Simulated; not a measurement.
# ScSCu2Si2Dy2, r2SCAN: a self-consistent calculation at fixed positions

Program: an electronic-structure code (development build), plane waves with its own PAW datasets. The cell is a stack of two films. It was generated, and needn't be a real material.

## Input

Lengths are in Å, energies in eV and positions fractional. Keys for the starting density, mixing and convergence are left out.

```yaml
crystal:
  lattice:
    - [3.942679, 0.013243, -0.092584]
    - [1.95987, -3.339049, -0.078979]
    - [-0.27866, 0.113602, 11.616917]
  atoms:
    - { symbol: Sc, position: [0.007477, 0.052936, 0.165476], spin: 0.0 }
    - { symbol: S, position: [0.348157, 0.406031, 0.058096], spin: 0.0 }
    - { symbol: Cu, position: [0.814891, 0.142598, 0.892517], spin: 1.0 }
    - { symbol: Cu, position: [0.163026, 0.463333, 0.539606], spin: 1.0 }
    - { symbol: Si, position: [0.819728, 0.132778, 0.538991], spin: 0.0 }
    - { symbol: Si, position: [0.14821, 0.457011, 0.894542], spin: 0.0 }
    - { symbol: Dy, position: [0.48793, 0.790351, 0.71514], spin: -5.0 }
    - { symbol: Dy, position: [0.481955, 0.788031, 0.357984], spin: -5.0 }
kpoints:
  mp_grid: { grid: [5, 5, 2], shift: [0.5, 0.0, 0.0] }
magnetization:
  spin_polarized: true
scf:
  occupations: { method: fermi_dirac, width: 0.0853 }
hamiltonian:
  pseudopotentials: { kind: paw }
  xc: r2scan
basis:
  ecutwfc: 500
```

## Result

- Free energy: -38826.5625 eV per cell, -4853.3203 eV per atom (its zero depends on the PAW datasets)
- Energy extrapolated to zero smearing: -38826.4782 eV per cell
- Valence electrons: 103
- k-points at the start of the run: 26
- Spin: collinear
- Total spin moment of the cell: about -11.2 μB

Electrons near each atom are the smooth valence density's integral over a sphere (radii in Å: Sc 1.40, S 1.32, Cu 1.40, Si 1.40, Dy 1.40). The spheres may overlap, only waves up to 11 Å⁻¹ are summed, and the values aren't ionic charges. The spin moments are the program's own, from other spheres that don't overlap.

| Atom | Electrons | Spin moment, μB |
|---|---|---|
| Sc 1 | 9.63 | -0.30 |
| S 2 | 5.71 | -0.01 |
| Cu 3 | 19.02 | 0.00 |
| Cu 4 | 19.06 | 0.00 |
| Si 5 | 3.70 | 0.02 |
| Si 6 | 4.08 | 0.00 |
| Dy 7 | 17.77 | -4.90 |
| Dy 8 | 17.82 | -4.95 |

Long-wave Fourier components of the smooth valence density, as its integral over the cell times exp(-iG·r), in electrons:

| h k l | d, Å | Re | Im |
|---|---|---|---|
| 0 0 1 | 11.605 | -9.84 | 12.1 |
| 0 0 2 | 5.803 | 2.45 | 8.52 |
| 0 0 3 | 3.869 | -5.00 | 6.81 |
| 1 0 0 | 3.406 | -6.37 | -4.35 |
| 1 1 0 | 3.384 | 6.69 | -9.93 |
| 0 1 0 | 3.345 | 4.75 | 5.34 |
| 1 0 -1 | 3.296 | 16.6 | 21.6 |
| 1 1 -1 | 3.293 | 28.7 | 5.84 |
| 1 0 1 | 3.241 | 3.51 | 18.4 |
| 0 1 -1 | 3.231 | 14.2 | -16.5 |
| 1 1 1 | 3.205 | 19.9 | 5.24 |
| 0 1 1 | 3.197 | 21.6 | -20.4 |
| 1 1 -2 | 2.990 | -13.0 | 15.7 |
| 1 0 -2 | 2.978 | 36.5 | 1.25 |

This state isn't known to be the ground state. An open f shell has many self-consistent states, and a run often ends in a higher one.
